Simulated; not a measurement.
# As4Th2, HSE06: a self-consistent calculation at fixed positions

Program: an electronic-structure code (development build), plane waves with its own PAW datasets. The cell matches entry 9008345 of the Crystallography Open Database, at 1.027 times its volume per atom.

## Input

Lengths are in Å, energies in eV and positions fractional. Keys for the starting density, mixing and convergence are left out.

```yaml
crystal:
  lattice:
    - [4.122156, 0.0, 0.0]
    - [0.0, 4.122156, 0.0]
    - [0.0, 0.0, 8.650877]
  atoms:
    - { symbol: As, position: [0.0, 0.0, 0.0] }
    - { symbol: As, position: [0.5, 0.5, 0.0] }
    - { symbol: As, position: [0.5, 0.0, 0.64] }
    - { symbol: As, position: [0.0, 0.5, 0.36] }
    - { symbol: Th, position: [0.5, 0.0, 0.28] }
    - { symbol: Th, position: [0.0, 0.5, 0.72] }
kpoints:
  mp_grid: { grid: [3, 3, 1], shift: [0, 0, 0] }
magnetization:
  spin_polarized: false
scf:
  occupations: { method: fermi_dirac }
hamiltonian:
  pseudopotentials: { kind: paw }
  xc: hse06
basis:
  ecutwfc: 420
```

## Result

The hybrid ran on the mesh above. Its free energy and density were then corrected to a 5×5×2 mesh, by adding the change that a PBE run showed between the two meshes.

- Free energy: -45907.9589 eV per cell, -7651.3265 eV per atom (its zero depends on the PAW datasets)
- Valence electrons: 84
- k-points at the start of the run: 3
- Spin: not polarised

Electrons near each atom are the smooth valence density's integral over a sphere (radii in Å: As 1.40, Th 1.40). The spheres may overlap, only waves up to 11 Å⁻¹ are summed, and the values aren't ionic charges.

| Atom | Electrons |
|---|---|
| As 1 | 13.92 |
| As 2 | 13.92 |
| As 3 | 14.23 |
| As 4 | 14.23 |
| Th 5 | 8.47 |
| Th 6 | 8.47 |

Long-wave Fourier components of the smooth valence density, as its integral over the cell times exp(-iG·r), in electrons:

| h k l | d, Å | Re | Im |
|---|---|---|---|
| 0 0 1 | 8.651 | 6.33 | 0.00 |
| 0 0 2 | 4.325 | 7.31 | 0.00 |
| 0 1 1 | 3.721 | 0.00 | 7.03 |
| 0 1 -1 | 3.721 | 0.00 | -7.03 |
| 1 0 1 | 3.721 | 0.00 | -7.03 |
| 1 0 -1 | 3.721 | 0.00 | 7.03 |
| 0 1 2 | 2.984 | 0.00 | -17.1 |
| 0 1 -2 | 2.984 | 0.00 | 17.1 |
| 1 0 2 | 2.984 | 0.00 | 17.1 |
| 1 0 -2 | 2.984 | 0.00 | -17.1 |
| 1 1 0 | 2.915 | -7.08 | 0.00 |
| 1 -1 0 | 2.915 | -7.08 | 0.00 |
| 0 0 3 | 2.884 | 40.2 | 0.00 |
| 1 1 1 | 2.762 | 32.2 | 0.00 |

This state isn't known to be the ground state.
